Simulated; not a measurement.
# O6F2Be4B2, r2SCAN: a self-consistent calculation at fixed positions

Program: an electronic-structure code (development build), plane waves with its own PAW datasets. The cell is a slab in vacuum. It was generated, and needn't be a real material.

## Input

Lengths are in Å, energies in eV and positions fractional. Keys for the starting density, mixing and convergence are left out.

```yaml
crystal:
  lattice:
    - [4.36017, 0.0, 0.0]
    - [-0.0148, 8.583886, 0.0]
    - [0.0, 0.0, 20.24045145]
  atoms:
    - { symbol: O, position: [0.412253, 0.129374, 0.56403804] }
    - { symbol: O, position: [0.173371, 0.723658, 0.45741976] }
    - { symbol: F, position: [0.067466, 0.992729, 0.42219763] }
    - { symbol: F, position: [0.498983, 0.504115, 0.41995111] }
    - { symbol: Be, position: [0.029645, 0.133003, 0.44461604] }
    - { symbol: Be, position: [0.040917, 0.191922, 0.58004889] }
    - { symbol: Be, position: [0.542437, 0.673666, 0.57514014] }
    - { symbol: Be, position: [0.49046, 0.666496, 0.44289767] }
    - { symbol: B, position: [0.542693, 0.164328, 0.51519484] }
    - { symbol: B, position: [0.047541, 0.673718, 0.51210085] }
    - { symbol: O, position: [0.221951, 0.607263, 0.56265974] }
    - { symbol: O, position: [0.747692, 0.669703, 0.51507636] }
    - { symbol: O, position: [0.372463, 0.23102, 0.45016273] }
    - { symbol: O, position: [0.854383, 0.172226, 0.51864162] }
kpoints:
  mp_grid: { grid: [4, 2, 1], shift: [0.0, 0.0, 0.0] }
magnetization:
  spin_polarized: false
scf:
  occupations: { method: fermi_dirac }
  lower_state_search: "off"
hamiltonian:
  pseudopotentials: { kind: paw }
  xc: r2scan
efield:
  axis: 3
  dipole_correction: true
basis:
  ecutwfc: 500
```

## Result

- Free energy: -5722.1260 eV per cell, -408.7233 eV per atom (its zero depends on the PAW datasets)
- Energy extrapolated to zero smearing: -5722.0724 eV per cell
- Valence electrons: 64
- k-points at the start of the run: 6
- Spin: not polarised

Electrons near each atom are the smooth valence density's integral over a sphere (radii in Å: O 0.95, F 0.96, Be 1.31, B 1.15). The spheres may overlap, only waves up to 11 Å⁻¹ are summed, and the values aren't ionic charges.

| Atom | Electrons |
|---|---|
| O 1 | 6.08 |
| O 2 | 6.03 |
| F 3 | 6.85 |
| F 4 | 6.77 |
| Be 5 | 5.14 |
| Be 6 | 2.85 |
| Be 7 | 3.56 |
| Be 8 | 4.38 |
| B 9 | 5.69 |
| B 10 | 5.86 |
| O 11 | 5.91 |
| O 12 | 6.05 |
| O 13 | 5.64 |
| O 14 | 6.04 |

Long-wave Fourier components of the smooth valence density, as the integral over the cell of the density times exp(-iG·r), in electrons:

| h k l | d, Å | Re | Im |
|---|---|---|---|
| 0 0 1 | 20.241 | -59.5 | -3.48 |
| 0 0 2 | 10.120 | 47.1 | 5.96 |
| 0 1 0 | 8.584 | -0.80 | -0.07 |
| 0 1 1 | 7.903 | 1.23 | -0.11 |
| 0 1 -1 | 7.903 | 0.21 | 0.00 |
| 0 0 3 | 6.747 | -30.2 | -6.63 |
| 0 1 2 | 6.546 | -1.39 | 0.54 |
| 0 1 -2 | 6.546 | 0.38 | 0.24 |
| 0 1 3 | 5.304 | 1.33 | -1.10 |
| 0 1 -3 | 5.304 | -0.83 | -0.52 |
| 0 0 4 | 5.060 | 12.6 | 5.22 |
| 1 0 0 | 4.360 | -2.37 | -10.5 |
| 0 1 4 | 4.359 | -1.19 | 1.63 |
| 0 1 -4 | 4.359 | 1.08 | 0.77 |

This state isn't known to be the ground state.
